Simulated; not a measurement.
# B2La2N2Ni2, revPBE: a self-consistent calculation at fixed positions

Program: an electronic-structure code (development build), plane waves with its own PAW datasets. The cell matches entry 1511203 of the Crystallography Open Database, at 1.010 times its volume per atom.

## Input

Lengths are in Å, energies in eV and positions fractional. Keys for the starting density, mixing and convergence are left out.

```yaml
crystal:
  lattice:
    - [3.741834, 0.0, 0.0]
    - [0.0, 3.741834, 0.0]
    - [0.0, 0.0, 7.664238]
  atoms:
    - { symbol: B, position: [0.75, 0.75, 0.44] }
    - { symbol: B, position: [0.25, 0.25, 0.56] }
    - { symbol: La, position: [0.25, 0.25, 0.17] }
    - { symbol: La, position: [0.75, 0.75, 0.83] }
    - { symbol: "N", position: [0.75, 0.75, 0.18] }
    - { symbol: "N", position: [0.25, 0.25, 0.82] }
    - { symbol: Ni, position: [0.75, 0.25, 0.5] }
    - { symbol: Ni, position: [0.25, 0.75, 0.5] }
kpoints:
  mp_grid: { grid: [5, 5, 3], shift: [0.0, 0.0, 0.0] }
magnetization:
  spin_polarized: false
scf:
  occupations: { method: fermi_dirac }
  lower_state_search: "off"
hamiltonian:
  pseudopotentials: { kind: paw }
  xc: revpbe
basis:
  ecutwfc: 420
```

## Result

- Free energy: -25288.1358 eV per cell, -3161.0170 eV per atom (its zero depends on the PAW datasets)
- Energy extrapolated to zero smearing: -25288.1029 eV per cell
- Valence electrons: 74
- k-points at the start of the run: 12
- Spin: not polarised

Electrons near each atom are the smooth valence density's integral over a sphere (radii in Å: B 1.15, La 1.40, N 1.02, Ni 1.38). The spheres may overlap, only waves up to 11 Å⁻¹ are summed, and the values aren't ionic charges.

| Atom | Electrons |
|---|---|
| B 1 | 3.19 |
| B 2 | 3.19 |
| La 3 | 8.31 |
| La 4 | 8.31 |
| N 5 | 4.69 |
| N 6 | 4.69 |
| Ni 7 | 18.63 |
| Ni 8 | 18.63 |

Long-wave Fourier components of the smooth valence density, as its integral over the cell times exp(-iG·r), in electrons:

| h k l | d, Å | Re | Im |
|---|---|---|---|
| 0 0 1 | 7.664 | -26.3 | 0.00 |
| 0 0 2 | 3.832 | 21.5 | 0.00 |
| 0 1 1 | 3.362 | -0.50 | 0.00 |
| 0 1 -1 | 3.362 | 0.50 | 0.00 |
| 1 0 1 | 3.362 | -0.50 | 0.00 |
| 1 0 -1 | 3.362 | 0.50 | 0.00 |
| 0 1 2 | 2.677 | -2.08 | 0.00 |
| 0 1 -2 | 2.677 | 2.08 | 0.00 |
| 1 0 2 | 2.677 | -2.08 | 0.00 |
| 1 0 -2 | 2.677 | 2.08 | 0.00 |
| 1 1 0 | 2.646 | 10.8 | 0.00 |
| 1 -1 0 | 2.646 | -10.8 | 0.00 |
| 0 0 3 | 2.555 | -37.8 | 0.00 |
| 1 1 1 | 2.501 | -28.1 | 0.00 |

This state isn't known to be the ground state.
